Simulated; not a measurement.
# Tl2S4, a composed functional: a self-consistent calculation at fixed positions

Program: an electronic-structure code (development build), plane waves with its own PAW datasets. The cell is a known structure type with other elements put in, at an estimated volume. It was generated, and needn't be a real material.

## Input

Lengths are in Å, energies in eV and positions fractional. Keys for the starting density, mixing and convergence are left out.

```yaml
crystal:
  lattice:
    - [1.722277, 2.983071, 0.0]
    - [-1.722277, 2.983071, 0.0]
    - [0.0, 0.0, 13.450161]
  atoms:
    - { symbol: Tl, position: [0.3333, 0.3334, 0.25] }
    - { symbol: Tl, position: [0.6666, 0.6667, 0.75] }
    - { symbol: S, position: [0.3333, 0.3334, 0.621] }
    - { symbol: S, position: [0.6666, 0.6667, 0.121] }
    - { symbol: S, position: [0.3333, 0.3334, 0.879] }
    - { symbol: S, position: [0.6667, 0.6667, 0.379] }
kpoints:
  mp_grid: { grid: [6, 6, 2], shift: [0.0, 0.0, 0.0] }
magnetization:
  spin_polarized: false
scf:
  occupations: { method: fermi_dirac, width: 0.0125 }
  lower_state_search: "off"
hamiltonian:
  pseudopotentials: { kind: paw }
  xc: { exchange: pbe, correlation: pbe }
basis:
  ecutwfc: 420
```

## Result

- Free energy: -26493.0962 eV per cell, -4415.5160 eV per atom (its zero depends on the PAW datasets)
- Energy extrapolated to zero smearing: -26493.0935 eV per cell
- Valence electrons: 50
- k-points at the start of the run: 40
- Spin: not polarised

Electrons near each atom are the smooth valence density's integral over a sphere (radii in Å: Tl 1.40, S 1.32). The spheres may overlap, only waves up to 11 Å⁻¹ are summed, and the values aren't ionic charges.

| Atom | Electrons |
|---|---|
| Tl 1 | 11.38 |
| Tl 2 | 11.38 |
| S 3 | 5.14 |
| S 4 | 5.14 |
| S 5 | 5.14 |
| S 6 | 5.14 |

Long-wave Fourier components of the smooth valence density, as its integral over the cell times exp(-iG·r), in electrons:

| h k l | d, Å | Re | Im |
|---|---|---|---|
| 0 0 2 | 6.725 | -21.2 | 0.00 |
| 0 0 4 | 3.362 | 3.17 | 0.00 |
| 1 0 0 | 2.983 | -12.0 | 0.00 |
| 0 1 0 | 2.983 | -12.0 | 0.00 |
| 1 1 0 | 2.983 | -12.0 | 0.00 |
| 1 0 1 | 2.912 | -5.62 | 0.00 |
| 1 0 -1 | 2.912 | 5.62 | 0.00 |
| 0 1 1 | 2.912 | -5.62 | 0.00 |
| 0 1 -1 | 2.912 | 5.62 | 0.00 |
| 1 1 1 | 2.912 | 5.63 | 0.00 |
| 1 1 -1 | 2.912 | -5.62 | 0.00 |
| 1 0 2 | 2.727 | 6.08 | 0.00 |
| 1 0 -2 | 2.727 | 6.08 | 0.00 |
| 0 1 2 | 2.727 | 6.08 | 0.00 |

This state isn't known to be the ground state.
